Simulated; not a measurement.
# Ti2Cd, PBE: a self-consistent calculation at fixed positions

Program: an electronic-structure code (development build), plane waves with its own PAW datasets. The cell matches entry 1525205 of the Crystallography Open Database, at 1.044 times its volume per atom.

## Input

Lengths are in Å, energies in eV and positions fractional. Keys for the starting density, mixing and convergence are left out.

```yaml
crystal:
  lattice:
    - [0.0, 2.906548, 0.0]
    - [2.906548, 0.0, 0.0]
    - [1.453274, 1.453274, -6.807308]
  atoms:
    - { symbol: Ti, position: [0.324, 0.324, 0.352] }
    - { symbol: Ti, position: [0.676, 0.676, 0.648] }
    - { symbol: Cd, position: [0.0, 0.0, 0.0] }
kpoints:
  mp_grid: { grid: [6, 6, 3], shift: [0.0, 0.0, 0.5] }
magnetization:
  spin_polarized: false
scf:
  occupations: { method: fermi_dirac }
  lower_state_search: "off"
hamiltonian:
  pseudopotentials: { kind: paw }
  xc: pbe
basis:
  ecutwfc: 420
```

## Result

- Free energy: -13254.0275 eV per cell, -4418.0092 eV per atom (its zero depends on the PAW datasets)
- Energy extrapolated to zero smearing: -13253.9885 eV per cell
- Valence electrons: 44
- k-points at the start of the run: 34
- Spin: not polarised

Electrons near each atom are the smooth valence density's integral over a sphere (radii in Å: Ti 1.40, Cd 1.40). The spheres may overlap, only waves up to 11 Å⁻¹ are summed, and the values aren't ionic charges.

| Atom | Electrons |
|---|---|
| Ti 1 | 10.82 |
| Ti 2 | 10.82 |
| Cd 3 | 18.85 |

Long-wave Fourier components of the smooth valence density, as its integral over the cell times exp(-iG·r), in electrons:

| h k l | d, Å | Re | Im |
|---|---|---|---|
| 0 0 1 | 6.807 | 5.46 | 0.00 |
| 0 0 2 | 3.404 | 10.2 | 0.00 |
| 0 1 0 | 2.842 | 6.78 | 0.00 |
| 1 0 0 | 2.842 | 6.78 | 0.00 |
| 0 1 1 | 2.842 | 6.78 | 0.00 |
| 1 0 1 | 2.842 | 6.78 | 0.00 |
| 0 1 -1 | 2.448 | 23.3 | 0.00 |
| 1 0 -1 | 2.448 | 23.3 | 0.00 |
| 0 1 2 | 2.448 | 23.3 | 0.00 |
| 1 0 2 | 2.448 | 23.3 | 0.00 |
| 0 0 3 | 2.269 | 21.0 | 0.00 |
| 1 1 1 | 2.055 | 19.5 | 0.00 |
| 1 -1 0 | 2.055 | 19.5 | 0.00 |
| 0 1 3 | 1.987 | 2.14 | 0.00 |

This state isn't known to be the ground state.
